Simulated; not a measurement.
# BaCd4As3, r2SCAN: a self-consistent calculation at fixed positions

Program: an electronic-structure code (development build), plane waves with its own PAW datasets. The cell is a known structure type with other elements put in, then strained and with its atoms displaced. It was generated, and needn't be a real material.

## Input

Lengths are in Å, energies in eV and positions fractional. Keys for the starting density, mixing and convergence are left out.

```yaml
crystal:
  lattice:
    - [4.300684, 0.005379, 0.007394]
    - [0.005379, 4.381889, -0.011753]
    - [0.018703, -0.029731, 11.072803]
  atoms:
    - { symbol: Ba, position: [0.999886, 0.006116, 0.505791] }
    - { symbol: Cd, position: [0.989961, 0.490536, 0.156962] }
    - { symbol: Cd, position: [0.488488, 0.000775, 0.148793] }
    - { symbol: Cd, position: [0.009613, 0.491086, 0.845372] }
    - { symbol: Cd, position: [0.495667, 0.999928, 0.852932] }
    - { symbol: As, position: [0.510265, 0.496719, 0.274575] }
    - { symbol: As, position: [0.509451, 0.521505, 0.715433] }
    - { symbol: As, position: [0.997011, 0.988686, 0.001064] }
kpoints:
  mp_grid: { grid: [4, 4, 2], shift: [0.0, 0.5, 0.0] }
magnetization:
  spin_polarized: false
scf:
  occupations: { method: fermi_dirac, width: 0.0157 }
  lower_state_search: "off"
hamiltonian:
  pseudopotentials: { kind: paw }
  xc: r2scan
basis:
  ecutwfc: 500
```

## Result

- Free energy: -53632.6960 eV per cell, -6704.0870 eV per atom (its zero depends on the PAW datasets)
- Energy extrapolated to zero smearing: -53632.6945 eV per cell
- Valence electrons: 135
- k-points at the start of the run: 16
- Spin: not polarised

Electrons near each atom are the smooth valence density's integral over a sphere (radii in Å: Ba 1.40, Cd 1.40, As 1.40). The spheres may overlap, only waves up to 11 Å⁻¹ are summed, and the values aren't ionic charges.

| Atom | Electrons |
|---|---|
| Ba 1 | 7.29 |
| Cd 2 | 18.92 |
| Cd 3 | 18.89 |
| Cd 4 | 18.85 |
| Cd 5 | 18.85 |
| As 6 | 14.28 |
| As 7 | 14.18 |
| As 8 | 14.30 |

Long-wave Fourier components of the smooth valence density, as its integral over the cell times exp(-iG·r), in electrons:

| h k l | d, Å | Re | Im |
|---|---|---|---|
| 0 0 1 | 11.073 | 44.8 | -0.21 |
| 0 0 2 | 5.536 | -27.8 | -1.93 |
| 0 1 0 | 4.382 | -6.66 | 0.11 |
| 1 0 0 | 4.301 | -6.85 | 0.18 |
| 0 1 -1 | 4.082 | 14.4 | -0.71 |
| 0 1 1 | 4.067 | 10.5 | 0.06 |
| 1 0 1 | 4.013 | 11.0 | -0.78 |
| 1 0 -1 | 4.004 | 8.82 | -1.18 |
| 0 0 3 | 3.691 | -39.2 | 2.55 |
| 0 1 -2 | 3.445 | 37.7 | -0.56 |
| 0 1 2 | 3.427 | 38.8 | 0.86 |
| 1 0 2 | 3.402 | 33.7 | 0.20 |
| 1 0 -2 | 3.391 | 31.4 | -1.54 |
| 1 1 0 | 3.073 | -20.5 | -4.57 |

This state isn't known to be the ground state.
